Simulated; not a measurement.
# Ho2Cl2O4H4, PBE: a self-consistent calculation at fixed positions

Program: an electronic-structure code (development build), plane waves with its own PAW datasets. The cell is disordered. It was generated, and needn't be a real material.

## Input

Lengths are in Å, energies in eV and positions fractional. Keys for the starting density, mixing and convergence are left out.

```yaml
crystal:
  lattice:
    - [5.113736, -0.010965, 0.89331]
    - [-1.577482, 5.559719, 2.461904]
    - [-1.294305, -0.976267, 4.724104]
  atoms:
    - { symbol: Ho, position: [0.773167, 0.265459, 0.073915] }
    - { symbol: Ho, position: [0.543455, 0.794033, 0.767162] }
    - { symbol: Cl, position: [0.178776, 0.101129, 0.821173] }
    - { symbol: Cl, position: [0.153218, 0.689367, 0.302939] }
    - { symbol: O, position: [0.002488, 0.367812, 0.556656] }
    - { symbol: O, position: [0.3888, 0.185503, 0.451137] }
    - { symbol: H, position: [0.09613, 0.624402, 0.951508] }
    - { symbol: H, position: [0.212918, 0.419596, 0.832215] }
    - { symbol: O, position: [0.976701, 0.918995, 0.444135] }
    - { symbol: O, position: [0.304931, 0.436758, 0.17935] }
    - { symbol: H, position: [0.625074, 0.509131, 0.352888] }
    - { symbol: H, position: [0.200865, 0.118694, 0.194418] }
kpoints:
  mp_grid: { grid: [4, 3, 4], shift: [0.5, 0.0, 0.5] }
magnetization:
  spin_polarized: false
scf:
  occupations: { method: fermi_dirac }
  lower_state_search: "off"
hamiltonian:
  pseudopotentials: { kind: paw }
  xc: pbe
basis:
  ecutwfc: 420
```

## Result

- Free energy: -27113.2522 eV per cell, -2259.4377 eV per atom (its zero depends on the PAW datasets)
- Energy extrapolated to zero smearing: -27112.5194 eV per cell
- Valence electrons: 84
- k-points at the start of the run: 24
- Spin: not polarised

Electrons near each atom are the smooth valence density's integral over a sphere (radii in Å: Ho 1.40, Cl 1.28, O 0.95, H 0.66). The spheres may overlap, only waves up to 11 Å⁻¹ are summed, and the values aren't ionic charges.

| Atom | Electrons |
|---|---|
| Ho 1 | 18.78 |
| Ho 2 | 18.78 |
| Cl 3 | 6.23 |
| Cl 4 | 6.12 |
| O 5 | 5.42 |
| O 6 | 5.43 |
| H 7 | 0.54 |
| H 8 | 0.46 |
| O 9 | 5.40 |
| O 10 | 5.38 |
| H 11 | 0.48 |
| H 12 | 0.47 |

Long-wave Fourier components of the smooth valence density, as its integral over the cell times exp(-iG·r), in electrons:

| h k l | d, Å | Re | Im |
|---|---|---|---|
| 0 1 0 | 5.979 | 2.31 | -7.69 |
| 1 0 0 | 5.099 | -3.29 | 3.27 |
| 0 0 1 | 4.814 | 5.57 | 2.18 |
| 0 1 1 | 4.317 | -21.2 | 0.15 |
| 1 -1 0 | 4.238 | -9.74 | 14.1 |
| 1 1 0 | 3.599 | 3.92 | -10.8 |
| 1 -1 -1 | 3.591 | 2.63 | -0.50 |
| 1 0 -1 | 3.585 | -3.42 | 25.0 |
| 1 0 1 | 3.421 | -5.97 | -0.53 |
| 0 1 -1 | 3.360 | 12.4 | -18.1 |
| 1 1 1 | 3.061 | 34.2 | -22.4 |
| 0 2 0 | 2.989 | -23.5 | 11.5 |
| 1 -1 1 | 2.886 | -24.4 | 10.6 |
| 0 2 1 | 2.885 | -13.9 | -6.64 |

This state isn't known to be the ground state.
